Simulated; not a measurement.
# O10Sr2CsTa3, r2SCAN: a self-consistent calculation at fixed positions

Program: an electronic-structure code (development build), plane waves with its own PAW datasets. The cell is strained, with displaced atoms. It was generated, and needn't be a real material.

## Input

Lengths are in Å, energies in eV and positions fractional. Keys for the starting density, mixing and convergence are left out.

```yaml
crystal:
  lattice:
    - [3.79182098, -0.03913229, -0.10619099]
    - [-0.03913229, 3.92296315, 0.01567297]
    - [-0.42312711, 0.06245029, 15.64106436]
  atoms:
    - { symbol: O, position: [0.01058054, 0.48806775, 0.25962071] }
    - { symbol: O, position: [0.5061867, 0.00789911, 0.25918446] }
    - { symbol: O, position: [0.00942824, 0.51840146, 0.74831376] }
    - { symbol: O, position: [0.49165036, 0.97872374, 0.74395044] }
    - { symbol: Sr, position: [0.50866957, 0.50392584, 0.14140079] }
    - { symbol: Sr, position: [0.49708781, 0.50450776, 0.8563402] }
    - { symbol: O, position: [0.99612518, 0.99814319, 0.39539492] }
    - { symbol: O, position: [0.98963086, 0.99642678, 0.60789056] }
    - { symbol: Cs, position: [0.48486853, 0.49431932, 0.49946242] }
    - { symbol: Ta, position: [0.01221985, 0.00208138, 0.27832555] }
    - { symbol: Ta, position: [0.00615668, 0.99324242, 0.72444438] }
    - { symbol: O, position: [0.99476041, 0.99187742, 0.1287932] }
    - { symbol: O, position: [0.00060391, 0.02112541, 0.87253582] }
    - { symbol: O, position: [0.02254675, 0.48038834, 0.99825569] }
    - { symbol: O, position: [0.4934306, 0.01719381, 0.99845304] }
    - { symbol: Ta, position: [0.99709998, 0.00517621, 6.622e-05] }
kpoints:
  mp_grid: { grid: [5, 5, 2], shift: [0.5, 0.5, 0.0] }
magnetization:
  spin_polarized: false
scf:
  occupations: { method: fermi_dirac }
  lower_state_search: "off"
hamiltonian:
  pseudopotentials: { kind: paw }
  xc: r2scan
basis:
  ecutwfc: 500
```

## Result

- Free energy: -48338.4563 eV per cell, -3021.1535 eV per atom (its zero depends on the PAW datasets)
- Energy extrapolated to zero smearing: -48338.4563 eV per cell
- Valence electrons: 128
- k-points at the start of the run: 26
- Spin: not polarised

Electrons near each atom are the smooth valence density's integral over a sphere (radii in Å: O 0.95, Sr 1.40, Cs 1.40, Ta 1.40). The spheres may overlap, only waves up to 11 Å⁻¹ are summed, and the values aren't ionic charges.

| Atom | Electrons |
|---|---|
| O 1 | 5.85 |
| O 2 | 5.91 |
| O 3 | 5.87 |
| O 4 | 5.93 |
| Sr 5 | 8.06 |
| Sr 6 | 8.10 |
| O 7 | 5.70 |
| O 8 | 5.71 |
| Cs 9 | 6.69 |
| Ta 10 | 12.17 |
| Ta 11 | 12.26 |
| O 12 | 5.76 |
| O 13 | 5.77 |
| O 14 | 5.88 |
| O 15 | 5.94 |
| Ta 16 | 12.27 |

Long-wave Fourier components of the smooth valence density, as the integral over the cell of the density times exp(-iG·r), in electrons:

| h k l | d, Å | Re | Im |
|---|---|---|---|
| 0 0 1 | 15.623 | 21.4 | 0.29 |
| 0 0 2 | 7.811 | -15.7 | 1.39 |
| 0 0 3 | 5.208 | 10.4 | -0.41 |
| 0 1 0 | 3.922 | 28.8 | -0.68 |
| 0 0 4 | 3.906 | 25.5 | -1.16 |
| 0 1 1 | 3.811 | -0.51 | -1.61 |
| 0 1 -1 | 3.798 | 2.98 | -1.55 |
| 1 0 0 | 3.787 | 28.4 | -2.03 |
| 1 0 -1 | 3.728 | 0.92 | -0.39 |
| 1 0 1 | 3.635 | 1.83 | -0.28 |
| 0 1 2 | 3.515 | -4.94 | -2.57 |
| 0 1 -2 | 3.495 | -7.39 | -2.25 |
| 1 0 -2 | 3.484 | -7.05 | -0.08 |
| 1 0 2 | 3.337 | -4.96 | 0.91 |

This state isn't known to be the ground state.
